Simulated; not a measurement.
# Ni4O8H4, PBE +U: a self-consistent calculation at fixed positions

Program: an electronic-structure code (development build), plane waves with its own PAW datasets. The cell is a known structure type with other elements put in, at an estimated volume. It was generated, and needn't be a real material.

## Input

Lengths are in Å, energies in eV and positions fractional. Keys for the starting density, mixing and convergence are left out.

```yaml
crystal:
  lattice:
    - [-3.88653669, 6.22649249, 1.53653741]
    - [0.0, 0.0, 3.07307482]
    - [-3.88653669, -6.22649249, -1.53653741]
  atoms:
    - { symbol: Ni, position: [0.185, 0.19, 0.565], spin: 2.0 }
    - { symbol: Ni, position: [0.685, 0.19, 0.065], spin: -2.0 }
    - { symbol: Ni, position: [0.315, 0.81, 0.935], spin: 2.0 }
    - { symbol: Ni, position: [0.815, 0.81, 0.435], spin: -2.0 }
    - { symbol: O, position: [0.065, 0.81, 0.685] }
    - { symbol: O, position: [0.565, 0.81, 0.185] }
    - { symbol: O, position: [0.435, 0.19, 0.815] }
    - { symbol: O, position: [0.935, 0.19, 0.315] }
    - { symbol: O, position: [0.298, 0.577, 0.452] }
    - { symbol: O, position: [0.798, 0.577, 0.952] }
    - { symbol: O, position: [0.202, 0.423, 0.048] }
    - { symbol: O, position: [0.702, 0.423, 0.548] }
    - { symbol: H, position: [0.0, 0.0, 0.0] }
    - { symbol: H, position: [0.5, 0.0, 0.5] }
    - { symbol: H, position: [0.25, 0.0, 0.25] }
    - { symbol: H, position: [0.75, 0.0, 0.75] }
kpoints:
  mp_grid: { grid: [3, 6, 3], shift: [0.5, 0.0, 0.5] }
magnetization:
  spin_polarized: true
scf:
  occupations: { method: cold, width: 0.045 }
hamiltonian:
  pseudopotentials: { kind: paw }
  xc: pbe
  hubbard:
    projectors: all-electron-ortho-atomic
    sites: [{ species: Ni, l: d, u_eff: 5.42 }]
total_charge: -1
basis:
  ecutwfc: 420
```

## Result

- Free energy: -27924.5523 eV per cell, -1745.2845 eV per atom (its zero depends on the PAW datasets)
- Energy extrapolated to zero smearing: -27924.5523 eV per cell
- Valence electrons: 125
- k-points at the start of the run: 28
- Spin: collinear
- Total spin moment of the cell: about -5.0 μB

Electrons near each atom are the smooth valence density's integral over a sphere (radii in Å: Ni 1.38, O 0.95, H 0.66). The spheres may overlap, only waves up to 11 Å⁻¹ are summed, and the values aren't ionic charges. The spin moments are the program's own, from other spheres that don't overlap.

| Atom | Electrons | Spin moment, μB |
|---|---|---|
| Ni 1 | 17.81 | -1.43 |
| Ni 2 | 17.81 | -1.43 |
| Ni 3 | 17.81 | -1.43 |
| Ni 4 | 17.81 | -1.43 |
| O 5 | 5.63 | 0.09 |
| O 6 | 5.63 | 0.09 |
| O 7 | 5.63 | 0.09 |
| O 8 | 5.63 | 0.09 |
| O 9 | 5.42 | 0.25 |
| O 10 | 5.42 | 0.25 |
| O 11 | 5.42 | 0.25 |
| O 12 | 5.42 | 0.25 |
| H 13 | 0.34 | -0.09 |
| H 14 | 0.34 | -0.09 |
| H 15 | 0.34 | -0.09 |
| H 16 | 0.34 | -0.09 |

Long-wave Fourier components of the smooth valence density, as its integral over the cell times exp(-iG·r), in electrons:

| h k l | d, Å | Re | Im |
|---|---|---|---|
| 1 0 -1 | 6.226 | -48.6 | 0.00 |
| 0 0 2 | 3.297 | 40.5 | 0.00 |
| 2 0 0 | 3.297 | -40.5 | 0.00 |
| 2 0 -2 | 3.113 | 0.10 | 0.00 |
| 0 1 0 | 2.984 | 12.3 | 0.00 |
| 1 1 -1 | 2.984 | 12.3 | 0.00 |
| 1 -1 -1 | 2.470 | -58.0 | 0.00 |
| 2 1 -2 | 2.470 | -58.0 | 0.00 |
| 1 0 -3 | 2.430 | -19.1 | 0.00 |
| 3 0 -1 | 2.430 | 19.1 | 0.00 |
| 0 1 -2 | 2.367 | 23.6 | 0.00 |
| 1 1 1 | 2.367 | 23.6 | 0.00 |
| 1 -1 1 | 2.367 | -23.6 | 0.00 |
| 2 1 0 | 2.367 | -23.6 | 0.00 |

This state isn't known to be the ground state.
